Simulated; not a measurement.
# Tm2As4Cu2, r2SCAN: a self-consistent calculation at fixed positions

Program: an electronic-structure code (development build), plane waves with its own PAW datasets. The cell is strained, with displaced atoms. It was generated, and needn't be a real material.

## Input

Lengths are in Å, energies in eV and positions fractional. Keys for the starting density, mixing and convergence are left out.

```yaml
crystal:
  lattice:
    - [3.943225, -0.091158, -0.09125]
    - [-0.091158, 3.687224, -0.080439]
    - [-0.231511, -0.204083, 10.373186]
  atoms:
    - { symbol: Tm, position: [0.222133, 0.254497, 0.236659], spin: 2.0 }
    - { symbol: Tm, position: [0.747311, 0.728545, 0.769938], spin: 2.0 }
    - { symbol: As, position: [0.76422, 0.244476, 0.00467], spin: 0.0 }
    - { symbol: As, position: [0.250755, 0.7513, 0.002926], spin: 0.0 }
    - { symbol: As, position: [0.723299, 0.734698, 0.339431], spin: 0.0 }
    - { symbol: As, position: [0.28431, 0.247607, 0.664579], spin: 0.0 }
    - { symbol: Cu, position: [0.758083, 0.26866, 0.50868], spin: 1.0 }
    - { symbol: Cu, position: [0.255176, 0.74531, 0.5], spin: 1.0 }
kpoints:
  mp_grid: { grid: [5, 5, 2], shift: [0.0, 0.0, 0.5] }
magnetization:
  spin_polarized: true
scf:
  occupations: { method: fermi_dirac }
hamiltonian:
  pseudopotentials: { kind: paw }
  xc: r2scan
basis:
  ecutwfc: 500
```

## Result

- Free energy: -58572.7682 eV per cell, -7321.5960 eV per atom (its zero depends on the PAW datasets)
- Energy extrapolated to zero smearing: -58572.6763 eV per cell
- Valence electrons: 144
- k-points at the start of the run: 25
- Spin: collinear
- Total spin moment of the cell: about 3.4 μB

Electrons near each atom are the smooth valence density's integral over a sphere (radii in Å: Tm 1.40, As 1.40, Cu 1.40). The spheres may overlap, only waves up to 11 Å⁻¹ are summed, and the values aren't ionic charges. The spin moments are the program's own, from other spheres that don't overlap.

| Atom | Electrons | Spin moment, μB |
|---|---|---|
| Tm 1 | 20.80 | 1.68 |
| Tm 2 | 20.83 | 1.68 |
| As 3 | 14.11 | 0.00 |
| As 4 | 14.11 | 0.00 |
| As 5 | 14.35 | 0.01 |
| As 6 | 14.40 | 0.01 |
| Cu 7 | 18.63 | 0.01 |
| Cu 8 | 18.65 | 0.01 |

Long-wave Fourier components of the smooth valence density, as its integral over the cell times exp(-iG·r), in electrons:

| h k l | d, Å | Re | Im |
|---|---|---|---|
| 0 0 1 | 10.358 | -18.7 | 0.41 |
| 0 0 2 | 5.179 | 9.79 | -1.21 |
| 1 0 0 | 3.937 | -0.39 | 0.33 |
| 1 0 -1 | 3.739 | 19.2 | 4.26 |
| 0 1 0 | 3.682 | -5.62 | -0.10 |
| 1 0 1 | 3.624 | -12.7 | -3.35 |
| 0 1 -1 | 3.517 | 16.9 | 1.21 |
| 0 0 3 | 3.453 | 2.53 | 0.79 |
| 0 1 1 | 3.423 | -10.9 | -0.50 |
| 1 0 -2 | 3.207 | 23.8 | 0.58 |
| 1 0 2 | 3.065 | -22.1 | 0.01 |
| 0 1 -2 | 3.064 | 27.7 | 2.40 |
| 0 1 2 | 2.941 | -24.7 | -0.22 |
| 1 -1 0 | 2.757 | 1.16 | 0.84 |

A later search on this cell and these settings reached a state 1.1 meV per atom lower, so the state above isn't the ground state. An open f shell has many self-consistent states, and a run often ends in a higher one.
